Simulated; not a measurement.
# S4Pd2, LDA: a self-consistent calculation at fixed positions

Program: an electronic-structure code (development build), plane waves with its own PAW datasets. The cell is a known structure type with other elements put in, then strained and with its atoms displaced. It was generated, and needn't be a real material.

## Input

Lengths are in Å, energies in eV and positions fractional. Keys for the starting density, mixing and convergence are left out.

```yaml
crystal:
  lattice:
    - [3.632487, 0.025745, 0.012937]
    - [0.025745, 3.672813, 0.006578]
    - [0.026396, 0.01342, 7.416379]
  atoms:
    - { symbol: S, position: [0.995541, 0.979727, 0.991966] }
    - { symbol: S, position: [0.532838, 0.480987, 0.001278] }
    - { symbol: S, position: [0.493687, 0.977329, 0.620627] }
    - { symbol: S, position: [0.024415, 0.537126, 0.358272] }
    - { symbol: Pd, position: [0.501135, 0.015541, 0.268066] }
    - { symbol: Pd, position: [0.020047, 0.509124, 0.721472] }
kpoints:
  mp_grid: { grid: [5, 5, 3], shift: [0.5, 0.5, 0.5] }
magnetization:
  spin_polarized: false
scf:
  occupations: { method: gaussian, width: 0.0418 }
  lower_state_search: "off"
hamiltonian:
  pseudopotentials: { kind: paw }
  xc: lda
basis:
  ecutwfc: 420
```

## Result

- Free energy: -17165.4725 eV per cell, -2860.9121 eV per atom (its zero depends on the PAW datasets)
- Energy extrapolated to zero smearing: -17165.4700 eV per cell
- Valence electrons: 60
- k-points at the start of the run: 38
- Spin: not polarised

Electrons near each atom are the smooth valence density's integral over a sphere (radii in Å: S 1.32, Pd 1.40). The spheres may overlap, only waves up to 11 Å⁻¹ are summed, and the values aren't ionic charges.

| Atom | Electrons |
|---|---|
| S 1 | 5.16 |
| S 2 | 5.16 |
| S 3 | 5.08 |
| S 4 | 5.08 |
| Pd 5 | 17.17 |
| Pd 6 | 17.13 |

Long-wave Fourier components of the smooth valence density, as its integral over the cell times exp(-iG·r), in electrons:

| h k l | d, Å | Re | Im |
|---|---|---|---|
| 0 0 1 | 7.416 | -1.58 | -0.41 |
| 0 0 2 | 3.708 | -19.3 | -1.46 |
| 0 1 0 | 3.672 | 0.00 | 0.75 |
| 1 0 0 | 3.632 | -0.06 | -1.45 |
| 0 1 1 | 3.296 | -1.20 | -20.8 |
| 0 1 -1 | 3.287 | 2.18 | 19.4 |
| 1 0 1 | 3.271 | 0.92 | 21.5 |
| 1 0 -1 | 3.253 | -1.77 | -18.9 |
| 0 1 2 | 2.614 | 0.38 | 2.75 |
| 0 1 -2 | 2.605 | -0.14 | -2.07 |
| 1 0 2 | 2.604 | -0.26 | -0.28 |
| 1 1 0 | 2.601 | -20.0 | 3.45 |
| 1 0 -2 | 2.586 | 0.26 | 3.57 |
| 1 -1 0 | 2.564 | -20.1 | -0.97 |

This state isn't known to be the ground state.
